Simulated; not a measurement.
# Mg3Yb, PBE +U: a self-consistent calculation at fixed positions

Program: an electronic-structure code (development build), plane waves with its own PAW datasets. The cell is a known structure type with other elements put in, at an estimated volume. It was generated, and needn't be a real material.

## Input

Lengths are in Å, energies in eV and positions fractional. Keys for the starting density, mixing and convergence are left out.

```yaml
crystal:
  lattice:
    - [0.0, 3.584443, 3.584443]
    - [3.584443, 0.0, 3.584443]
    - [3.584443, 3.584443, 0.0]
  atoms:
    - { symbol: Mg, position: [0.5, 0.5, 0.5] }
    - { symbol: Mg, position: [0.25, 0.25, 0.25] }
    - { symbol: Mg, position: [0.75, 0.75, 0.75] }
    - { symbol: Yb, position: [0.0, 0.0, 0.0] }
kpoints:
  mp_grid: { grid: [4, 4, 4], shift: [0.0, 0.0, 0.0] }
magnetization:
  spin_polarized: false
scf:
  occupations: { method: gaussian, width: 0.035 }
hamiltonian:
  pseudopotentials: { kind: paw }
  xc: pbe
  hubbard:
    projectors: all-electron-ortho-atomic
    sites: [{ species: Yb, l: f, u_eff: 5.94 }]
basis:
  ecutwfc: 420
```

## Result

- Free energy: -19565.9207 eV per cell, -4891.4802 eV per atom (its zero depends on the PAW datasets)
- Energy extrapolated to zero smearing: -19565.9190 eV per cell
- Valence electrons: 54
- k-points at the start of the run: 36 (the crystal's symmetry wasn't imposed)
- Spin: not polarised

Electrons near each atom are the smooth valence density's integral over a sphere (radii in Å: Mg 1.40, Yb 1.40). The spheres may overlap, only waves up to 11 Å⁻¹ are summed, and the values aren't ionic charges.

| Atom | Electrons |
|---|---|
| Mg 1 | 8.93 |
| Mg 2 | 8.98 |
| Mg 3 | 8.98 |
| Yb 4 | 22.18 |

Eigenvalues of the Hubbard occupation matrices (for one spin):

- Yb 4 4f: 0.99 0.99 0.99 0.99 0.99 0.99 0.99

Long-wave Fourier components of the smooth valence density, as its integral over the cell times exp(-iG·r), in electrons:

| h k l | d, Å | Re | Im |
|---|---|---|---|
| 0 1 0 | 4.139 | 11.1 | 0.00 |
| 1 0 0 | 4.139 | 11.1 | 0.00 |
| 0 0 1 | 4.139 | 11.1 | 0.00 |
| 1 1 1 | 4.139 | 11.1 | 0.00 |
| 1 1 0 | 3.584 | 10.4 | 0.00 |
| 0 1 1 | 3.584 | 10.4 | 0.00 |
| 1 0 1 | 3.584 | 10.4 | 0.00 |
| 1 -1 0 | 2.535 | 34.3 | 0.00 |
| 1 2 1 | 2.535 | 34.3 | 0.00 |
| 2 1 1 | 2.535 | 34.3 | 0.00 |
| 0 1 -1 | 2.535 | 34.3 | 0.00 |
| 1 0 -1 | 2.535 | 34.3 | 0.00 |
| 1 1 2 | 2.535 | 34.3 | 0.00 |
| 2 2 1 | 2.162 | 7.01 | 0.00 |

This state isn't known to be the ground state.
